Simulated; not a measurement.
# Be4Te4, PBE: a self-consistent calculation at fixed positions

Program: an electronic-structure code (development build), plane waves with its own PAW datasets. The cell is strained, with displaced atoms. It was generated, and needn't be a real material.

## Input

Lengths are in Å, energies in eV and positions fractional. Keys for the starting density, mixing and convergence are left out.

```yaml
crystal:
  lattice:
    - [-5.423311, -0.056167, -0.208221]
    - [0.208221, 0.08346, 5.334403]
    - [2.871933, 5.706029, 2.854772]
  atoms:
    - { symbol: Be, position: [0.943384, 0.015067, 0.934034] }
    - { symbol: Be, position: [0.521998, 0.495738, 0.010369] }
    - { symbol: Be, position: [0.767303, 0.781009, 0.480625] }
    - { symbol: Be, position: [0.291055, 0.201727, 0.529824] }
    - { symbol: Te, position: [0.884642, 0.154447, 0.213017] }
    - { symbol: Te, position: [0.42852, 0.631937, 0.240481] }
    - { symbol: Te, position: [0.648987, 0.837899, 0.78382] }
    - { symbol: Te, position: [0.150541, 0.406043, 0.765127] }
kpoints:
  mp_grid: { grid: [4, 4, 3], shift: [0.0, 0.5, 0.5] }
magnetization:
  spin_polarized: false
scf:
  occupations: { method: fermi_dirac }
  lower_state_search: "off"
hamiltonian:
  pseudopotentials: { kind: paw }
  xc: pbe
basis:
  ecutwfc: 420
```

## Result

- Free energy: -28290.3181 eV per cell, -3536.2898 eV per atom (its zero depends on the PAW datasets)
- Energy extrapolated to zero smearing: -28290.3178 eV per cell
- Valence electrons: 72
- k-points at the start of the run: 24
- Spin: not polarised

Electrons near each atom are the smooth valence density's integral over a sphere (radii in Å: Be 1.31, Te 1.40). The spheres may overlap, only waves up to 11 Å⁻¹ are summed, and the values aren't ionic charges.

| Atom | Electrons |
|---|---|
| Be 1 | 2.46 |
| Be 2 | 2.77 |
| Be 3 | 2.09 |
| Be 4 | 1.80 |
| Te 5 | 14.37 |
| Te 6 | 14.32 |
| Te 7 | 14.62 |
| Te 8 | 14.35 |

Long-wave Fourier components of the smooth valence density, as its integral over the cell times exp(-iG·r), in electrons:

| h k l | d, Å | Re | Im |
|---|---|---|---|
| 0 0 1 | 5.633 | 7.96 | 0.49 |
| 1 0 -1 | 4.913 | -2.58 | 0.59 |
| 0 1 1 | 4.867 | -3.11 | -2.24 |
| 1 0 0 | 4.842 | -2.32 | 3.48 |
| 0 1 0 | 4.758 | -4.74 | 2.51 |
| 1 -1 -1 | 3.948 | 0.67 | 5.07 |
| 1 1 0 | 3.656 | -0.28 | -3.44 |
| 1 -1 -2 | 3.288 | -1.94 | -39.6 |
| 1 -1 0 | 3.181 | 7.53 | 38.3 |
| 1 0 -2 | 3.112 | 1.37 | 2.24 |
| 0 1 2 | 3.111 | -0.58 | -2.70 |
| 1 1 1 | 3.077 | -6.27 | -37.0 |
| 1 0 1 | 3.059 | 2.69 | 4.22 |
| 1 1 -1 | 3.056 | 10.5 | 35.3 |

This state isn't known to be the ground state.
